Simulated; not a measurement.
# Mn2O2, PBEsol: a self-consistent calculation at fixed positions

Program: an electronic-structure code (development build), plane waves with its own PAW datasets. The cell is a known structure type with other elements put in, at an estimated volume. It was generated, and needn't be a real material.

## Input

Lengths are in Å, energies in eV and positions fractional. Keys for the starting density, mixing and convergence are left out.

```yaml
crystal:
  lattice:
    - [2.24976723, 2.24976723, 0.0]
    - [-2.24976723, 2.24976723, 0.0]
    - [0.0, 0.0, 4.49953446]
  atoms:
    - { symbol: Mn, position: [0.0, 0.0, 0.0], spin: 5.0 }
    - { symbol: Mn, position: [0.5, 0.5, 0.5], spin: -5.0 }
    - { symbol: O, position: [0.0, 0.0, 0.5] }
    - { symbol: O, position: [0.5, 0.5, 0.0] }
kpoints:
  mp_grid: { grid: [6, 6, 4], shift: [0.5, 0.5, 0.5] }
magnetization:
  spin_polarized: true
scf:
  occupations: { method: fermi_dirac, width: 0.0105 }
hamiltonian:
  pseudopotentials: { kind: paw }
  xc: pbesol
basis:
  ecutwfc: 420
```

## Result

- Free energy: -8858.6628 eV per cell, -2214.6657 eV per atom (its zero depends on the PAW datasets)
- Energy extrapolated to zero smearing: -8858.6628 eV per cell
- Valence electrons: 42
- k-points at the start of the run: 12
- Spin: collinear
- Total spin moment of the cell: about 0.0 μB

Electrons near each atom are the smooth valence density's integral over a sphere (radii in Å: Mn 1.40, O 0.95). The spheres may overlap, only waves up to 11 Å⁻¹ are summed, and the values aren't ionic charges. The spin moments are the program's own, from other spheres that don't overlap.

| Atom | Electrons | Spin moment, μB |
|---|---|---|
| Mn 1 | 14.10 | 4.15 |
| Mn 2 | 14.10 | -4.15 |
| O 3 | 5.62 | -0.09 |
| O 4 | 5.62 | 0.09 |

Long-wave Fourier components of the smooth valence density, as its integral over the cell times exp(-iG·r), in electrons:

| h k l | d, Å | Re | Im |
|---|---|---|---|
| 0 1 1 | 2.598 | 10.8 | 0.00 |
| 0 1 -1 | 2.598 | 10.8 | 0.00 |
| 1 0 1 | 2.598 | 10.8 | 0.00 |
| 1 0 -1 | 2.598 | 10.8 | 0.00 |
| 0 0 2 | 2.250 | 23.8 | 0.00 |
| 1 1 0 | 2.250 | 23.9 | 0.00 |
| 1 -1 0 | 2.250 | 23.9 | 0.00 |
| 0 2 0 | 1.591 | 15.5 | 0.00 |
| 1 1 2 | 1.591 | 15.5 | 0.00 |
| 1 1 -2 | 1.591 | 15.5 | 0.00 |
| 1 -1 2 | 1.591 | 15.5 | 0.00 |
| 1 -1 -2 | 1.591 | 15.5 | 0.00 |
| 2 0 0 | 1.591 | 15.5 | 0.00 |
| 0 1 3 | 1.357 | 6.22 | 0.00 |

This state isn't known to be the ground state.
